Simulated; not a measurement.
# Zr4P8, PBE: a self-consistent calculation at fixed positions

Program: an electronic-structure code (development build), plane waves with its own PAW datasets. The cell matches entry 8104001 of the Crystallography Open Database, at 1.030 times its volume per atom.

## Input

Lengths are in Å, energies in eV and positions fractional. Keys for the starting density, mixing and convergence are left out.

```yaml
crystal:
  lattice:
    - [6.569838, 0.0, 0.0]
    - [0.0, 3.551954, 0.0]
    - [0.0, 0.0, 8.844284]
  atoms:
    - { symbol: Zr, position: [0.28038, 0.25, 0.16277] }
    - { symbol: Zr, position: [0.21962, 0.75, 0.66277] }
    - { symbol: Zr, position: [0.78038, 0.25, 0.33723] }
    - { symbol: Zr, position: [0.71962, 0.75, 0.83723] }
    - { symbol: P, position: [0.9049, 0.25, 0.6446] }
    - { symbol: P, position: [0.5951, 0.75, 0.1446] }
    - { symbol: P, position: [0.4049, 0.25, 0.8554] }
    - { symbol: P, position: [0.0951, 0.75, 0.3554] }
    - { symbol: P, position: [0.8908, 0.25, 0.0396] }
    - { symbol: P, position: [0.6092, 0.75, 0.5396] }
    - { symbol: P, position: [0.3908, 0.25, 0.4604] }
    - { symbol: P, position: [0.1092, 0.75, 0.9604] }
kpoints:
  mp_grid: { grid: [3, 5, 2], shift: [0.0, 0.0, 0.0] }
magnetization:
  spin_polarized: false
scf:
  occupations: { method: methfessel_paxton, width: 0.0276 }
  lower_state_search: "off"
hamiltonian:
  pseudopotentials: { kind: paw }
  xc: pbe
basis:
  ecutwfc: 420
```

## Result

- Free energy: -22792.8732 eV per cell, -1899.4061 eV per atom (its zero depends on the PAW datasets)
- Energy extrapolated to zero smearing: -22792.8733 eV per cell
- Valence electrons: 88
- k-points at the start of the run: 12
- Spin: not polarised

Electrons near each atom are the smooth valence density's integral over a sphere (radii in Å: Zr 1.40, P 1.39). The spheres may overlap, only waves up to 11 Å⁻¹ are summed, and the values aren't ionic charges.

| Atom | Electrons |
|---|---|
| Zr 1 | 10.09 |
| Zr 2 | 10.09 |
| Zr 3 | 10.09 |
| Zr 4 | 10.09 |
| P 5 | 4.59 |
| P 6 | 4.59 |
| P 7 | 4.59 |
| P 8 | 4.59 |
| P 9 | 4.70 |
| P 10 | 4.70 |
| P 11 | 4.70 |
| P 12 | 4.70 |

Long-wave Fourier components of the smooth valence density, as its integral over the cell times exp(-iG·r), in electrons:

| h k l | d, Å | Re | Im |
|---|---|---|---|
| 1 0 1 | 5.274 | -0.37 | 0.00 |
| 1 0 -1 | 5.274 | -0.37 | 0.00 |
| 0 0 2 | 4.422 | -7.56 | 0.00 |
| 1 0 2 | 3.668 | -16.7 | 0.00 |
| 1 0 -2 | 3.668 | 16.7 | 0.00 |
| 0 1 1 | 3.296 | -17.6 | 0.00 |
| 0 1 -1 | 3.296 | 17.6 | 0.00 |
| 2 0 0 | 3.285 | -19.3 | 0.00 |
| 2 0 1 | 3.079 | 3.89 | 0.00 |
| 2 0 -1 | 3.079 | -3.89 | 0.00 |
| 1 1 1 | 2.946 | -9.96 | 0.00 |
| 1 1 -1 | 2.946 | -9.96 | 0.00 |
| 1 -1 1 | 2.946 | 9.96 | 0.00 |
| 1 -1 -1 | 2.946 | 9.96 | 0.00 |

This state isn't known to be the ground state.
